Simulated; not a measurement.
# Co2B2Nb2, PBE with spin-orbit coupling: a self-consistent calculation at fixed positions

Program: an electronic-structure code (development build), plane waves with its own PAW datasets. The cell is a known structure type with other elements put in, at an estimated volume. It was generated, and needn't be a real material.

## Input

Lengths are in Å, energies in eV and positions fractional. Keys for the starting density, mixing and convergence are left out.

```yaml
crystal:
  lattice:
    - [3.315688, 0.0, 0.0]
    - [1.657844, -6.823135, 0.0]
    - [0.0, 0.0, -3.160456]
  atoms:
    - { symbol: Co, position: [0.293, 0.414, 0.75], spin: 3, spin_axis: [0.0, 0.0, -1.0] }
    - { symbol: Co, position: [0.707, 0.586, 0.25], spin: 3, spin_axis: [0.0, 0.0, -1.0] }
    - { symbol: B, position: [0.46, 0.08, 0.75] }
    - { symbol: B, position: [0.54, 0.92, 0.25] }
    - { symbol: Nb, position: [0.099, 0.802, 0.75], spin: 1, spin_axis: [0.0, 0.0, -1.0] }
    - { symbol: Nb, position: [0.901, 0.198, 0.25], spin: 1, spin_axis: [0.0, 0.0, -1.0] }
kpoints:
  mp_grid: { grid: [6, 3, 6], shift: [0.0, 0.0, 0.5] }
magnetization:
  noncollinear: true
  spin_orbit: true
scf:
  occupations: { method: fermi_dirac, width: 0.1086 }
hamiltonian:
  pseudopotentials: { kind: paw_fr }
  xc: pbe
basis:
  ecutwfc: 420
```

## Result

- Free energy: -19674.0178 eV per cell, -3279.0030 eV per atom (its zero depends on the PAW datasets)
- Energy extrapolated to zero smearing: -19673.9448 eV per cell
- Valence electrons: 66
- k-points at the start of the run: 30
- Spin: spinor wavefunctions
- Total spin moment of the cell: about (0.0, 0.0, -2.3) μB

Electrons near each atom are the smooth valence density's integral over a sphere (radii in Å: Co 1.39, B 1.15, Nb 1.40). The spheres may overlap, only waves up to 11 Å⁻¹ are summed, and the values aren't ionic charges. The spin moments are the program's own, under a smooth weight round each atom that overlaps its neighbours', so an atom can show some of a neighbour's spin and they needn't add up to the total.

| Atom | Electrons | Spin moment (x, y, z), μB |
|---|---|---|
| Co 1 | 16.86 | 0.00, 0.00, -1.18 |
| Co 2 | 16.86 | 0.00, 0.00, -1.18 |
| B 3 | 3.07 | 0.00, 0.00, -0.01 |
| B 4 | 3.07 | 0.00, 0.00, -0.01 |
| Nb 5 | 11.51 | 0.00, 0.00, 0.06 |
| Nb 6 | 11.51 | 0.00, 0.00, 0.06 |

Long-wave Fourier components of the smooth valence density, as the integral over the cell of the density times exp(-iG·r), in electrons:

| h k l | d, Å | Re | Im |
|---|---|---|---|
| 0 1 0 | 6.823 | -15.6 | 0.00 |
| 0 2 0 | 3.412 | 2.09 | 0.00 |
| 1 0 0 | 3.222 | 1.94 | 0.00 |
| 1 1 0 | 3.222 | 1.94 | 0.00 |
| 0 1 1 | 2.868 | 1.79 | 0.00 |
| 0 1 -1 | 2.868 | -1.79 | 0.00 |
| 1 2 0 | 2.679 | 12.1 | 0.00 |
| 1 -1 0 | 2.679 | 12.1 | 0.00 |
| 0 2 1 | 2.318 | -23.3 | 0.00 |
| 0 2 -1 | 2.318 | 23.3 | 0.00 |
| 0 3 0 | 2.274 | -6.55 | 0.00 |
| 1 0 1 | 2.256 | 25.9 | 0.00 |
| 1 0 -1 | 2.256 | -25.9 | 0.00 |
| 1 1 1 | 2.256 | -25.9 | 0.00 |

This state isn't known to be the ground state.
